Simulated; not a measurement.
# O8Yb2P2, r2SCAN: a self-consistent calculation at fixed positions

Program: an electronic-structure code (development build), plane waves with its own PAW datasets. The cell is strained, with displaced atoms. It was generated, and needn't be a real material.

## Input

Lengths are in Å, energies in eV and positions fractional. Keys for the starting density, mixing and convergence are left out.

```yaml
crystal:
  lattice:
    - [-3.424655, 3.427584, 2.954147]
    - [3.458666, -3.493037, 3.067551]
    - [3.3592, 3.427582, -3.028773]
  atoms:
    - { symbol: O, position: [0.718934, 0.774717, 0.939965] }
    - { symbol: O, position: [0.785767, 0.347298, 0.058466] }
    - { symbol: O, position: [0.339237, 0.779219, 0.554314] }
    - { symbol: O, position: [0.781525, 0.721035, 0.441768] }
    - { symbol: O, position: [0.275941, 0.21694, 0.063138] }
    - { symbol: O, position: [0.214761, 0.279997, 0.555605] }
    - { symbol: O, position: [0.650877, 0.212475, 0.43748] }
    - { symbol: O, position: [0.227744, 0.660972, 0.941511] }
    - { symbol: Yb, position: [0.8767, 0.129164, 0.755688] }
    - { symbol: Yb, position: [0.134094, 0.882983, 0.256673] }
    - { symbol: P, position: [0.627347, 0.375713, 0.247742] }
    - { symbol: P, position: [0.379015, 0.623677, 0.75658] }
kpoints:
  mp_grid: { grid: [4, 4, 4], shift: [0.0, 0.5, 0.5] }
magnetization:
  spin_polarized: false
scf:
  occupations: { method: fermi_dirac, width: 0.0815 }
  lower_state_search: standard
hamiltonian:
  pseudopotentials: { kind: paw }
  xc: r2scan
basis:
  ecutwfc: 500
```

## Result

- Free energy: -33692.3889 eV per cell, -2807.6991 eV per atom (its zero depends on the PAW datasets)
- Energy extrapolated to zero smearing: -33692.1770 eV per cell
- Valence electrons: 106
- k-points at the start of the run: 32
- Spin: not polarised

Electrons near each atom are the smooth valence density's integral over a sphere (radii in Å: O 0.95, Yb 1.40, P 1.39). The spheres may overlap, only waves up to 11 Å⁻¹ are summed, and the values aren't ionic charges.

| Atom | Electrons |
|---|---|
| O 1 | 5.92 |
| O 2 | 5.90 |
| O 3 | 5.82 |
| O 4 | 5.87 |
| O 5 | 5.89 |
| O 6 | 5.89 |
| O 7 | 5.85 |
| O 8 | 5.93 |
| Yb 9 | 22.09 |
| Yb 10 | 22.10 |
| P 11 | 8.30 |
| P 12 | 8.65 |

Long-wave Fourier components of the smooth valence density, as the integral over the cell of the density times exp(-iG·r), in electrons:

| h k l | d, Å | Re | Im |
|---|---|---|---|
| 1 -1 0 | 4.879 | -0.26 | 0.17 |
| 0 0 1 | 4.788 | -0.10 | -0.44 |
| 0 1 -1 | 4.572 | -20.4 | 0.34 |
| 0 1 0 | 4.537 | 20.3 | -0.79 |
| 1 0 -1 | 4.488 | 21.0 | 0.30 |
| 1 0 0 | 4.475 | 19.3 | -1.13 |
| 1 -1 1 | 3.426 | -43.8 | 1.36 |
| 1 -1 -1 | 3.408 | 43.9 | 1.35 |
| 1 1 -1 | 3.010 | 1.29 | -1.32 |
| 1 -2 1 | 2.773 | -10.8 | -0.40 |
| 1 -2 0 | 2.761 | -11.9 | -1.19 |
| 0 1 -2 | 2.728 | -11.9 | -0.50 |
| 2 -1 0 | 2.719 | -11.6 | 0.84 |
| 2 -1 -1 | 2.717 | 11.1 | -0.24 |

This state isn't known to be the ground state.
